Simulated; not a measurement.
# Gd4Si4, PBE: a self-consistent calculation at fixed positions

Program: an electronic-structure code (development build), plane waves with its own PAW datasets. The cell matches entry 9007791 of the Crystallography Open Database, at 0.989 times its volume per atom.

## Input

Lengths are in Å, energies in eV and positions fractional. Keys for the starting density, mixing and convergence are left out.

```yaml
crystal:
  lattice:
    - [7.94264178, 0.0, 0.0]
    - [0.0, 3.84331017, 0.0]
    - [0.0, 0.0, 5.73109471]
  atoms:
    - { symbol: Gd, position: [0.1791, 0.25, 0.3857], spin: 7.0 }
    - { symbol: Gd, position: [0.3209, 0.75, 0.8857], spin: 7.0 }
    - { symbol: Gd, position: [0.6791, 0.25, 0.1143], spin: 7.0 }
    - { symbol: Gd, position: [0.8209, 0.75, 0.6143], spin: 7.0 }
    - { symbol: Si, position: [0.5371, 0.25, 0.6269] }
    - { symbol: Si, position: [0.9629, 0.75, 0.1269] }
    - { symbol: Si, position: [0.0371, 0.25, 0.8731] }
    - { symbol: Si, position: [0.4629, 0.75, 0.3731] }
kpoints:
  mp_grid: { grid: [3, 5, 3], shift: [0.0, 0.0, 0.0] }
magnetization:
  spin_polarized: true
scf:
  occupations: { method: fermi_dirac }
hamiltonian:
  pseudopotentials: { kind: paw }
  xc: pbe
basis:
  ecutwfc: 420
```

## Result

- Free energy: -39878.6674 eV per cell, -4984.8334 eV per atom (its zero depends on the PAW datasets)
- Energy extrapolated to zero smearing: -39878.5750 eV per cell
- Valence electrons: 88
- k-points at the start of the run: 12
- Spin: collinear
- Total spin moment of the cell: about 29.1 μB

Electrons near each atom are the smooth valence density's integral over a sphere (radii in Å: Gd 1.40, Si 1.40). The spheres may overlap, only waves up to 11 Å⁻¹ are summed, and the values aren't ionic charges. The spin moments are the program's own, from other spheres that don't overlap.

| Atom | Electrons | Spin moment, μB |
|---|---|---|
| Gd 1 | 15.78 | 7.04 |
| Gd 2 | 15.78 | 7.04 |
| Gd 3 | 15.78 | 7.04 |
| Gd 4 | 15.78 | 7.04 |
| Si 5 | 3.46 | -0.03 |
| Si 6 | 3.46 | -0.03 |
| Si 7 | 3.46 | -0.03 |
| Si 8 | 3.46 | -0.03 |

Long-wave Fourier components of the smooth valence density, as its integral over the cell times exp(-iG·r), in electrons:

| h k l | d, Å | Re | Im |
|---|---|---|---|
| 1 0 1 | 4.647 | -11.5 | 0.00 |
| 1 0 -1 | 4.647 | -11.5 | 0.00 |
| 2 0 0 | 3.971 | -25.0 | 0.00 |
| 2 0 1 | 3.264 | -21.1 | 0.00 |
| 2 0 -1 | 3.264 | 21.1 | 0.00 |
| 0 1 1 | 3.192 | -25.0 | 0.00 |
| 0 1 -1 | 3.192 | 25.0 | 0.00 |
| 1 1 1 | 2.962 | 27.2 | 0.00 |
| 1 1 -1 | 2.962 | 27.2 | 0.00 |
| 1 -1 1 | 2.962 | -27.2 | 0.00 |
| 1 -1 -1 | 2.962 | -27.2 | 0.00 |
| 0 0 2 | 2.865 | 5.02 | 0.00 |
| 2 1 0 | 2.762 | -31.4 | 0.00 |
| 2 -1 0 | 2.762 | 31.4 | 0.00 |

This state isn't known to be the ground state.
